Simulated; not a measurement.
# Gd3Cu3Ga9, PBE: a self-consistent calculation at fixed positions

Program: an electronic-structure code (development build), plane waves with its own PAW datasets. The cell is a slab in vacuum. It was generated, and needn't be a real material.

## Input

Lengths are in Å, energies in eV and positions fractional. Keys for the starting density, mixing and convergence are left out.

```yaml
crystal:
  lattice:
    - [4.147935, 0.0, 0.0]
    - [2.048039, 5.856317, 0.0]
    - [0.0, 0.0, 19.827866]
  atoms:
    - { symbol: Gd, position: [0.048428, 0.918016, 0.083213] }
    - { symbol: Gd, position: [0.834828, 0.177946, 0.286075] }
    - { symbol: Gd, position: [0.667679, 0.463673, 0.467925] }
    - { symbol: Cu, position: [0.391736, 0.223705, 0.17412] }
    - { symbol: Cu, position: [0.144781, 0.530315, 0.374573] }
    - { symbol: Cu, position: [0.918148, 0.869539, 0.550221] }
    - { symbol: Ga, position: [0.254959, 0.340887, 0.036126] }
    - { symbol: Ga, position: [0.087386, 0.656897, 0.24182] }
    - { symbol: Ga, position: [0.935461, 0.904289, 0.425175] }
    - { symbol: Ga, position: [0.696868, 0.531212, 0.138151] }
    - { symbol: Ga, position: [0.541548, 0.792003, 0.333712] }
    - { symbol: Ga, position: [0.36553, 0.083233, 0.519657] }
    - { symbol: Ga, position: [0.664134, 0.584121, 0.023793] }
    - { symbol: Ga, position: [0.476098, 0.807246, 0.203237] }
    - { symbol: Ga, position: [0.267079, 0.198745, 0.399538] }
kpoints:
  mp_grid: { grid: [5, 3, 1], shift: [0.0, 0.0, 0.0] }
magnetization:
  spin_polarized: false
scf:
  occupations: { method: fermi_dirac }
  lower_state_search: "off"
hamiltonian:
  pseudopotentials: { kind: paw }
  xc: pbe
basis:
  ecutwfc: 420
```

## Result

- Free energy: -81898.1515 eV per cell, -5459.8768 eV per atom (its zero depends on the PAW datasets)
- Energy extrapolated to zero smearing: -81896.7925 eV per cell
- Valence electrons: 228
- k-points at the start of the run: 8
- Spin: not polarised

Electrons near each atom are the smooth valence density's integral over a sphere (radii in Å: Gd 1.40, Cu 1.40, Ga 1.40). The spheres may overlap, only waves up to 11 Å⁻¹ are summed, and the values aren't ionic charges.

| Atom | Electrons |
|---|---|
| Gd 1 | 15.81 |
| Gd 2 | 15.82 |
| Gd 3 | 15.85 |
| Cu 4 | 18.38 |
| Cu 5 | 19.03 |
| Cu 6 | 18.33 |
| Ga 7 | 11.92 |
| Ga 8 | 12.16 |
| Ga 9 | 12.13 |
| Ga 10 | 12.40 |
| Ga 11 | 12.07 |
| Ga 12 | 12.05 |
| Ga 13 | 12.17 |
| Ga 14 | 12.70 |
| Ga 15 | 12.68 |

Long-wave Fourier components of the smooth valence density, as its integral over the cell times exp(-iG·r), in electrons:

| h k l | d, Å | Re | Im |
|---|---|---|---|
| 0 0 1 | 19.828 | -31.7 | -117 |
| 0 0 2 | 9.914 | 28.2 | -7.93 |
| 0 0 3 | 6.609 | -17.0 | -26.2 |
| 0 1 0 | 5.856 | -0.98 | 8.99 |
| 0 1 1 | 5.617 | -18.9 | 4.46 |
| 0 1 -1 | 5.617 | -19.1 | -14.5 |
| 0 1 2 | 5.042 | 4.22 | -13.6 |
| 0 1 -2 | 5.042 | -4.12 | 14.2 |
| 0 0 4 | 4.957 | 6.33 | -10.2 |
| 0 1 3 | 4.383 | -28.7 | 26.8 |
| 0 1 -3 | 4.383 | -8.41 | -18.2 |
| 0 0 5 | 3.966 | 18.2 | 6.61 |
| 1 0 0 | 3.915 | 4.67 | -6.72 |
| 1 1 0 | 3.905 | -11.0 | 12.7 |

This state isn't known to be the ground state.
